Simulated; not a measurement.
# F3Pd, PBE: a self-consistent calculation at fixed positions

Program: an electronic-structure code (development build), plane waves with its own PAW datasets. The cell is a known structure type with other elements put in, at an estimated volume. It was generated, and needn't be a real material.

## Input

Lengths are in Å, energies in eV and positions fractional. Keys for the starting density, mixing and convergence are left out.

```yaml
crystal:
  lattice:
    - [0.0, 3.01530982, 3.01530982]
    - [3.01530982, 0.0, 3.01530982]
    - [3.01530982, 3.01530982, 0.0]
  atoms:
    - { symbol: F, position: [0.5, 0.5, 0.5] }
    - { symbol: Pd, position: [0.0, 0.0, 0.0], spin: 1, spin_axis: [1.0, 0.0, 0.0] }
    - { symbol: F, position: [0.25, 0.25, 0.25] }
    - { symbol: F, position: [0.75, 0.75, 0.75] }
kpoints:
  mp_grid: { grid: [5, 5, 5], shift: [0.0, 0.0, 0.0] }
magnetization:
  noncollinear: true
  spin_orbit: false
  spin_spiral: { q: [0.0, 0.0, 0.0] }
scf:
  occupations: { method: fermi_dirac, width: 0.1388 }
hamiltonian:
  pseudopotentials: { kind: paw }
  xc: pbe
basis:
  ecutwfc: 420
```

## Result

- Free energy: -9390.8853 eV per cell, -2347.7213 eV per atom (its zero depends on the PAW datasets)
- Energy extrapolated to zero smearing: -9390.7366 eV per cell
- Valence electrons: 39
- k-points at the start of the run: 10
- Spin: spinor wavefunctions

Electrons near each atom are the smooth valence density's integral over a sphere (radii in Å: F 0.96, Pd 1.40). The spheres may overlap, only waves up to 11 Å⁻¹ are summed, and the values aren't ionic charges. The spin moments are the program's own, under a smooth weight round each atom that overlaps its neighbours', so an atom can show some of a neighbour's spin and they needn't add up to the total. Each is in the spiral's frame at its atom.

| Atom | Electrons | Spin moment (x, y, z), μB |
|---|---|---|
| F 1 | 6.44 | 0.56, 0.00, 0.00 |
| Pd 2 | 16.30 | 1.39, 0.00, 0.00 |
| F 3 | 6.49 | 0.43, 0.00, 0.00 |
| F 4 | 6.49 | 0.43, 0.00, 0.00 |

Long-wave Fourier components of the smooth valence density, as the integral over the cell of the density times exp(-iG·r), in electrons:

| h k l | d, Å | Re | Im |
|---|---|---|---|
| 0 0 1 | 3.482 | 6.81 | 0.00 |
| 0 1 0 | 3.482 | 6.81 | 0.00 |
| 1 0 0 | 3.482 | 6.81 | 0.00 |
| 1 1 1 | 3.482 | 6.81 | 0.00 |
| 0 1 1 | 3.015 | 6.06 | 0.00 |
| 1 0 1 | 3.015 | 6.06 | 0.00 |
| 1 1 0 | 3.015 | 6.06 | 0.00 |
| 0 1 -1 | 2.132 | 20.7 | 0.00 |
| 1 0 -1 | 2.132 | 20.7 | 0.00 |
| 1 1 2 | 2.132 | 20.7 | 0.00 |
| 1 2 1 | 2.132 | 20.7 | 0.00 |
| 1 -1 0 | 2.132 | 20.7 | 0.00 |
| 2 1 1 | 2.132 | 20.7 | 0.00 |
| 0 1 2 | 1.818 | 2.97 | 0.00 |

This state isn't known to be the ground state.
